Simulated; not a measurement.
# Pt2Nb, PBE: a self-consistent calculation at fixed positions

Program: an electronic-structure code (development build), plane waves with its own PAW datasets. The cell is strained, with displaced atoms. It was generated, and needn't be a real material.

## Input

Lengths are in Å, energies in eV and positions fractional. Keys for the starting density, mixing and convergence are left out.

```yaml
crystal:
  lattice:
    - [0.006448, 0.007817, 3.907276]
    - [2.776345, -0.00407, 0.004571]
    - [1.378803, 4.162168, -1.942984]
  atoms:
    - { symbol: Pt, position: [0.370287, 0.585517, 0.671975] }
    - { symbol: Pt, position: [0.641451, 0.293028, 0.321876] }
    - { symbol: Nb, position: [0.008976, 0.966795, 0.974197] }
kpoints:
  mp_grid: { grid: [5, 7, 4], shift: [0.0, 0.5, 0.0] }
magnetization:
  spin_polarized: false
scf:
  occupations: { method: fermi_dirac }
  lower_state_search: "off"
hamiltonian:
  pseudopotentials: { kind: paw }
  xc: pbe
basis:
  ecutwfc: 420
```

## Result

- Free energy: -29600.0036 eV per cell, -9866.6679 eV per atom (its zero depends on the PAW datasets)
- Energy extrapolated to zero smearing: -29599.9783 eV per cell
- Valence electrons: 49
- k-points at the start of the run: 71
- Spin: not polarised

Electrons near each atom are the smooth valence density's integral over a sphere (radii in Å: Pt 1.40, Nb 1.40). The spheres may overlap, only waves up to 11 Å⁻¹ are summed, and the values aren't ionic charges.

| Atom | Electrons |
|---|---|
| Pt 1 | 17.34 |
| Pt 2 | 17.30 |
| Nb 3 | 11.63 |

Long-wave Fourier components of the smooth valence density, as the integral over the cell of the density times exp(-iG·r), in electrons:

| h k l | d, Å | Re | Im |
|---|---|---|---|
| 0 0 1 | 4.168 | -3.45 | 1.23 |
| 1 0 0 | 3.543 | -8.36 | 0.15 |
| 1 0 -1 | 3.532 | -1.41 | -1.23 |
| 0 1 0 | 2.636 | -5.07 | -3.12 |
| 0 1 1 | 2.632 | -2.21 | -1.12 |
| 1 0 1 | 2.269 | 19.6 | 0.22 |
| 1 1 0 | 2.267 | 19.1 | 5.94 |
| 1 0 -2 | 2.260 | 19.6 | -2.87 |
| 1 -1 -1 | 2.260 | 17.6 | -8.20 |
| 0 0 2 | 2.084 | -4.27 | 1.00 |
| 1 1 -1 | 1.991 | -2.49 | -2.12 |
| 1 1 1 | 1.991 | -1.17 | -0.63 |
| 1 -1 0 | 1.990 | 1.23 | 0.07 |
| 1 -1 -2 | 1.983 | -4.60 | 1.72 |

This state isn't known to be the ground state.
